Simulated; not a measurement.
# Mo2Se8, r2SCAN with spin-orbit coupling: a self-consistent calculation at fixed positions

Program: an electronic-structure code (development build), plane waves with its own PAW datasets. The cell is a known structure type with other elements put in, at an estimated volume. It was generated, and needn't be a real material.

## Input

Lengths are in Å, energies in eV and positions fractional. Keys for the starting density, mixing and convergence are left out.

```yaml
crystal:
  lattice:
    - [5.994123, 0.0, 0.0]
    - [2.997061, -6.283506, 0.0]
    - [2.314523, 0.0, -6.14467]
  atoms:
    - { symbol: Mo, position: [0.06241, 0.87518, 0.75] }
    - { symbol: Mo, position: [0.93759, 0.12482, 0.25] }
    - { symbol: Se, position: [0.36236, 0.82282, 0.32203] }
    - { symbol: Se, position: [0.81482, 0.82282, 0.17797] }
    - { symbol: Se, position: [0.63764, 0.17718, 0.67797] }
    - { symbol: Se, position: [0.18518, 0.17718, 0.82203] }
    - { symbol: Se, position: [0.49503, 0.5577, 0.81004] }
    - { symbol: Se, position: [0.94727, 0.5577, 0.68996] }
    - { symbol: Se, position: [0.50497, 0.4423, 0.18996] }
    - { symbol: Se, position: [0.05273, 0.4423, 0.31004] }
kpoints:
  mp_grid: { grid: [4, 3, 3], shift: [0.5, 0.5, 0.5] }
magnetization:
  noncollinear: true
  spin_orbit: true
scf:
  occupations: { method: fermi_dirac, width: 0.1229 }
hamiltonian:
  pseudopotentials: { kind: paw_fr }
  xc: r2scan
basis:
  ecutwfc: 500
```

## Result

- Free energy: -53719.1571 eV per cell, -5371.9157 eV per atom (its zero depends on the PAW datasets)
- Energy extrapolated to zero smearing: -53718.9653 eV per cell
- Valence electrons: 156
- k-points at the start of the run: 18
- Spin: spinor wavefunctions, with every site's spin moment under 0.01 μB

Electrons near each atom are the smooth valence density's integral over a sphere (radii in Å: Mo 1.40, Se 1.40). The spheres may overlap, only waves up to 11 Å⁻¹ are summed, and the values aren't ionic charges.

| Atom | Electrons |
|---|---|
| Mo 1 | 12.33 |
| Mo 2 | 12.33 |
| Se 3 | 15.02 |
| Se 4 | 15.02 |
| Se 5 | 15.02 |
| Se 6 | 15.02 |
| Se 7 | 15.00 |
| Se 8 | 15.00 |
| Se 9 | 15.00 |
| Se 10 | 15.00 |

Long-wave Fourier components of the smooth valence density, as its integral over the cell times exp(-iG·r), in electrons:

| h k l | d, Å | Re | Im |
|---|---|---|---|
| 0 1 0 | 6.284 | -11.3 | 0.00 |
| 1 0 0 | 5.122 | 12.2 | 0.00 |
| 1 1 0 | 5.122 | 12.2 | 0.00 |
| 1 0 1 | 4.760 | -2.23 | 0.00 |
| 1 1 1 | 4.760 | 2.23 | 0.00 |
| 0 1 1 | 4.393 | 10.4 | 0.00 |
| 0 1 -1 | 4.393 | -10.4 | 0.00 |
| 1 0 -1 | 3.429 | -9.55 | 0.00 |
| 1 1 -1 | 3.429 | 9.55 | 0.00 |
| 1 2 0 | 3.356 | 10.7 | 0.00 |
| 1 -1 0 | 3.356 | 10.7 | 0.00 |
| 1 2 1 | 3.248 | -60.3 | 0.00 |
| 1 -1 1 | 3.248 | 60.3 | 0.00 |
| 0 2 0 | 3.142 | 6.07 | 0.00 |

A later search on this cell and these settings reached a lower state, so the state above isn't the ground state.
